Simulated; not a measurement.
# PrF2, revPBE0: a self-consistent calculation at fixed positions

Program: an electronic-structure code (development build), plane waves with its own PAW datasets. The system is an isolated atom, molecule or cluster in a periodic box.

## Input

Lengths are in Å, energies in eV and positions fractional. Keys for the starting density, mixing and convergence are left out.

```yaml
crystal:
  lattice:
    - [11.98222, 0.0, 0.0]
    - [0.0, 11.98222, 0.0]
    - [0.0, 0.0, 11.98222]
  atoms:
    - { symbol: Pr, position: [0.5, 0.5, 0.5], spin: 2 }
    - { symbol: F, position: [0.679106985, 0.5, 0.624251982] }
    - { symbol: F, position: [0.320893015, 0.5, 0.624251982] }
kpoints:
  mp_grid: { grid: [1, 1, 1], shift: [0, 0, 0] }
magnetization:
  spin_polarized: true
scf:
  occupations: { method: fermi_dirac }
hamiltonian:
  pseudopotentials: { kind: paw }
  xc: revpbe0
basis:
  ecutwfc: 420
```

## Result

- Free energy: -8560.9869 eV per cell, -2853.6623 eV per atom (its zero depends on the PAW datasets)
- Energy extrapolated to zero smearing: -8560.9869 eV per cell
- Valence electrons: 27
- k-points at the start of the run: 1
- Spin: collinear
- Total spin moment of the cell: about 3.0 μB

Electrons near each atom are the smooth valence density's integral over a sphere (radii in Å: Pr 1.40, F 0.96). The spheres may overlap, only waves up to 11 Å⁻¹ are summed, and the values aren't ionic charges. The spin moments are the program's own, from other spheres that don't overlap.

| Atom | Electrons | Spin moment, μB |
|---|---|---|
| Pr 1 | 10.45 | 2.77 |
| F 2 | 6.65 | -0.01 |
| F 3 | 6.65 | -0.01 |

Long-wave Fourier components of the smooth valence density, as its integral over the cell times exp(-iG·r), in electrons:

| h k l | d, Å | Re | Im |
|---|---|---|---|
| 0 0 1 | 11.982 | -21.8 | 10.6 |
| 0 1 0 | 11.982 | -26.2 | 0.00 |
| 1 0 0 | 11.982 | -17.6 | 0.00 |
| 0 1 1 | 8.473 | 21.1 | -10.3 |
| 0 1 -1 | 8.473 | 21.1 | 10.3 |
| 1 0 1 | 8.473 | 15.1 | -4.45 |
| 1 0 -1 | 8.473 | 15.1 | 4.45 |
| 1 1 0 | 8.473 | 17.0 | 0.00 |
| 1 -1 0 | 8.473 | 17.0 | 0.00 |
| 1 1 1 | 6.918 | -14.6 | 4.35 |
| 1 1 -1 | 6.918 | -14.6 | -4.35 |
| 1 -1 1 | 6.918 | -14.6 | 4.35 |
| 1 -1 -1 | 6.918 | -14.6 | -4.35 |
| 0 0 2 | 5.991 | 9.92 | -14.0 |

This state isn't known to be the ground state.
